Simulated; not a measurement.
# ZnClC2H6, PBE: a self-consistent calculation at fixed positions

Program: an electronic-structure code (development build), plane waves with its own PAW datasets. The system is an isolated atom, molecule or cluster in a periodic box.

## Input

Lengths are in Å, energies in eV and positions fractional. Keys for the starting density, mixing and convergence are left out.

```yaml
crystal:
  lattice:
    - [12.632517, 0.0, 0.0]
    - [0.0, 12.632517, 0.0]
    - [0.0, 0.0, 12.632517]
  atoms:
    - { symbol: Zn, position: [0.5, 0.5, 0.5] }
    - { symbol: Cl, position: [0.665910064, 0.5, 0.5] }
    - { symbol: C, position: [0.424471727, 0.630818807, 0.5] }
    - { symbol: H, position: [0.410234659, 0.655478132, 0.581451641] }
    - { symbol: H, position: [0.471323389, 0.690747727, 0.45927418] }
    - { symbol: H, position: [0.349145928, 0.620208537, 0.45927418] }
    - { symbol: C, position: [0.424471727, 0.369181193, 0.5] }
    - { symbol: H, position: [0.410234659, 0.344521868, 0.581451641] }
    - { symbol: H, position: [0.349145928, 0.379791463, 0.45927418] }
    - { symbol: H, position: [0.471323389, 0.309252273, 0.45927418] }
kpoints:
  mp_grid: { grid: [1, 1, 1], shift: [0.0, 0.0, 0.0] }
magnetization:
  spin_polarized: true
scf:
  occupations: { method: gaussian, width: 0.0522 }
hamiltonian:
  pseudopotentials: { kind: paw }
  xc: pbe
basis:
  ecutwfc: 420
```

## Result

- Free energy: -4996.0885 eV per cell, -499.6088 eV per atom (its zero depends on the PAW datasets)
- Energy extrapolated to zero smearing: -4996.0885 eV per cell
- Valence electrons: 33
- k-points at the start of the run: 1
- Spin: collinear
- Total spin moment of the cell: about 1.0 μB

Electrons near each atom are the smooth valence density's integral over a sphere (radii in Å: Zn 1.40, Cl 1.28, C 1.06, H 0.66). The spheres may overlap, only waves up to 11 Å⁻¹ are summed, and the values aren't ionic charges. The spin moments are the program's own, from other spheres that don't overlap.

| Atom | Electrons | Spin moment, μB |
|---|---|---|
| Zn 1 | 11.93 | 0.10 |
| Cl 2 | 6.24 | 0.10 |
| C 3 | 4.41 | 0.07 |
| H 4 | 0.86 | 0.00 |
| H 5 | 0.86 | 0.01 |
| H 6 | 0.87 | 0.00 |
| C 7 | 4.41 | 0.07 |
| H 8 | 0.86 | 0.00 |
| H 9 | 0.87 | 0.00 |
| H 10 | 0.86 | 0.01 |

Long-wave Fourier components of the smooth valence density, as its integral over the cell times exp(-iG·r), in electrons:

| h k l | d, Å | Re | Im |
|---|---|---|---|
| 0 0 1 | 12.633 | -31.7 | -0.03 |
| 0 1 0 | 12.633 | -27.0 | 0.00 |
| 1 0 0 | 12.633 | -26.6 | -0.48 |
| 0 1 1 | 8.932 | 26.0 | 0.00 |
| 0 1 -1 | 8.932 | 26.0 | 0.00 |
| 1 0 1 | 8.932 | 25.6 | 0.36 |
| 1 0 -1 | 8.932 | 25.6 | 0.41 |
| 1 1 0 | 8.932 | 21.6 | -1.63 |
| 1 -1 0 | 8.932 | 21.6 | -1.63 |
| 1 1 1 | 7.293 | -20.8 | 1.64 |
| 1 1 -1 | 7.293 | -20.9 | 1.54 |
| 1 -1 1 | 7.293 | -20.8 | 1.64 |
| 1 -1 -1 | 7.293 | -20.9 | 1.54 |
| 0 0 2 | 6.316 | 28.2 | 0.19 |

This state isn't known to be the ground state.
